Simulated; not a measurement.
# Ti4Ca2O8, a composed functional: a self-consistent calculation at fixed positions

Program: an electronic-structure code (development build), plane waves with its own PAW datasets. The cell matches entry 1008153 of the Crystallography Open Database, at 1.001 times its volume per atom.

## Input

Lengths are in Å, energies in eV and positions fractional. Keys for the starting density, mixing and convergence are left out.

```yaml
crystal:
  lattice:
    - [-4.86527374, 0.0, 1.56857186]
    - [0.0, -9.9796383, 0.0]
    - [4.86527374, 0.0, 1.56857186]
  atoms:
    - { symbol: Ti, position: [0.874, 0.935, 0.126] }
    - { symbol: Ti, position: [0.126, 0.065, 0.874] }
    - { symbol: Ti, position: [0.874, 0.565, 0.126] }
    - { symbol: Ti, position: [0.126, 0.435, 0.874] }
    - { symbol: Ca, position: [0.616, 0.75, 0.384] }
    - { symbol: Ca, position: [0.384, 0.25, 0.616] }
    - { symbol: O, position: [0.5, 0.0, 0.5] }
    - { symbol: O, position: [0.5, 0.5, 0.5] }
    - { symbol: O, position: [0.94, 0.75, 0.06] }
    - { symbol: O, position: [0.06, 0.25, 0.94] }
    - { symbol: O, position: [0.764, 0.1, 0.236] }
    - { symbol: O, position: [0.236, 0.9, 0.764] }
    - { symbol: O, position: [0.764, 0.4, 0.236] }
    - { symbol: O, position: [0.236, 0.6, 0.764] }
kpoints:
  mp_grid: { grid: [6, 2, 6], shift: [0.0, 0.5, 0.0] }
magnetization:
  spin_polarized: false
scf:
  occupations: { method: fermi_dirac }
  lower_state_search: "off"
hamiltonian:
  pseudopotentials: { kind: paw }
  xc: { exchange: { rpbe: 0.83, slater: 0.17 }, correlation: lda }
total_charge: 2
basis:
  ecutwfc: 420
```

## Result

- Free energy: -18351.3579 eV per cell, -1310.8113 eV per atom (its zero depends on the PAW datasets)
- Energy extrapolated to zero smearing: -18351.3188 eV per cell
- Valence electrons: 114
- k-points at the start of the run: 13
- Spin: not polarised

Electrons near each atom are the smooth valence density's integral over a sphere (radii in Å: Ti 1.40, Ca 1.40, O 0.95). The spheres may overlap, only waves up to 11 Å⁻¹ are summed, and the values aren't ionic charges.

| Atom | Electrons |
|---|---|
| Ti 1 | 11.40 |
| Ti 2 | 11.40 |
| Ti 3 | 11.40 |
| Ti 4 | 11.40 |
| Ca 5 | 8.54 |
| Ca 6 | 8.54 |
| O 7 | 5.73 |
| O 8 | 5.73 |
| O 9 | 5.74 |
| O 10 | 5.74 |
| O 11 | 5.74 |
| O 12 | 5.74 |
| O 13 | 5.74 |
| O 14 | 5.74 |

Long-wave Fourier components of the smooth valence density, as its integral over the cell times exp(-iG·r), in electrons:

| h k l | d, Å | Re | Im |
|---|---|---|---|
| 0 2 0 | 4.990 | 17.4 | 0.00 |
| 1 0 -1 | 4.865 | -1.46 | 0.00 |
| 1 1 -1 | 4.373 | -5.05 | 0.00 |
| 1 -1 -1 | 4.373 | 5.05 | 0.00 |
| 1 2 -1 | 3.483 | -5.08 | 0.00 |
| 1 -2 -1 | 3.483 | -5.08 | 0.00 |
| 0 0 1 | 2.986 | 12.7 | 0.00 |
| 1 0 0 | 2.986 | 12.7 | 0.00 |
| 0 1 1 | 2.861 | 7.93 | 0.00 |
| 0 1 -1 | 2.861 | -7.93 | 0.00 |
| 1 1 0 | 2.861 | -7.93 | 0.00 |
| 1 -1 0 | 2.861 | 7.93 | 0.00 |
| 1 3 -1 | 2.746 | -26.9 | 0.00 |
| 1 -3 -1 | 2.746 | 26.9 | 0.00 |

This state isn't known to be the ground state.
